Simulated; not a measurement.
# Y2Au2K2O6, r2SCAN with spin-orbit coupling: a self-consistent calculation at fixed positions

Program: an electronic-structure code (development build), plane waves with its own PAW datasets. The cell is a known structure type with other elements put in, at an estimated volume. It was generated, and needn't be a real material.

## Input

Lengths are in Å, energies in eV and positions fractional. Keys for the starting density, mixing and convergence are left out.

```yaml
crystal:
  lattice:
    - [0.0, 3.982797, 0.0]
    - [6.709574, -1.991399, 0.0]
    - [2.006304, 0.0, -7.164536]
  atoms:
    - { symbol: "Y", position: [0.65026, 0.30052, 0.91728] }
    - { symbol: "Y", position: [0.34974, 0.69948, 0.08272] }
    - { symbol: Au, position: [0.00608, 0.01216, 0.22541] }
    - { symbol: Au, position: [0.99392, 0.98784, 0.77459] }
    - { symbol: K, position: [0.35744, 0.71488, 0.5652] }
    - { symbol: K, position: [0.64256, 0.28512, 0.4348] }
    - { symbol: O, position: [0.8345, 0.669, 0.8642] }
    - { symbol: O, position: [0.1655, 0.331, 0.1358] }
    - { symbol: O, position: [0.4941, 0.9882, 0.797] }
    - { symbol: O, position: [0.5059, 0.0118, 0.203] }
    - { symbol: O, position: [0.151, 0.302, 0.7138] }
    - { symbol: O, position: [0.849, 0.698, 0.2862] }
kpoints:
  mp_grid: { grid: [5, 3, 3], shift: [0.5, 0.5, 0.0] }
magnetization:
  noncollinear: true
  spin_orbit: true
scf:
  occupations: { method: gaussian, width: 0.0218 }
hamiltonian:
  pseudopotentials: { kind: paw_fr }
  xc: r2scan
basis:
  ecutwfc: 500
```

## Result

- Free energy: -40489.1264 eV per cell, -3374.0939 eV per atom (its zero depends on the PAW datasets)
- Energy extrapolated to zero smearing: -40489.1263 eV per cell
- Valence electrons: 114
- k-points at the start of the run: 23
- Spin: spinor wavefunctions, with every site's spin moment under 0.01 μB

Electrons near each atom are the smooth valence density's integral over a sphere (radii in Å: Y 1.40, Au 1.40, K 1.40, O 0.95). The spheres may overlap, only waves up to 11 Å⁻¹ are summed, and the values aren't ionic charges.

| Atom | Electrons |
|---|---|
| Y 1 | 8.69 |
| Y 2 | 8.69 |
| Au 3 | 18.31 |
| Au 4 | 18.31 |
| K 5 | 7.88 |
| K 6 | 7.88 |
| O 7 | 5.66 |
| O 8 | 5.66 |
| O 9 | 5.78 |
| O 10 | 5.78 |
| O 11 | 5.65 |
| O 12 | 5.65 |

Long-wave Fourier components of the smooth valence density, as its integral over the cell times exp(-iG·r), in electrons:

| h k l | d, Å | Re | Im |
|---|---|---|---|
| 0 0 1 | 7.165 | 15.2 | 0.00 |
| 0 1 0 | 6.461 | 26.9 | 0.00 |
| 0 1 1 | 5.609 | 5.79 | 0.00 |
| 0 1 -1 | 4.261 | 2.07 | 0.00 |
| 1 0 0 | 3.806 | 13.4 | 0.00 |
| 1 -1 0 | 3.806 | 13.4 | 0.00 |
| 0 0 2 | 3.582 | -29.6 | 0.00 |
| 0 1 2 | 3.567 | -28.9 | 0.00 |
| 1 0 1 | 3.478 | 3.02 | 0.00 |
| 1 -1 -1 | 3.478 | 3.02 | 0.00 |
| 0 2 1 | 3.297 | -0.12 | 0.00 |
| 1 0 -1 | 3.256 | 3.75 | 0.00 |
| 1 -1 1 | 3.256 | 3.75 | 0.00 |
| 0 2 0 | 3.231 | 2.54 | 0.00 |

This state isn't known to be the ground state.
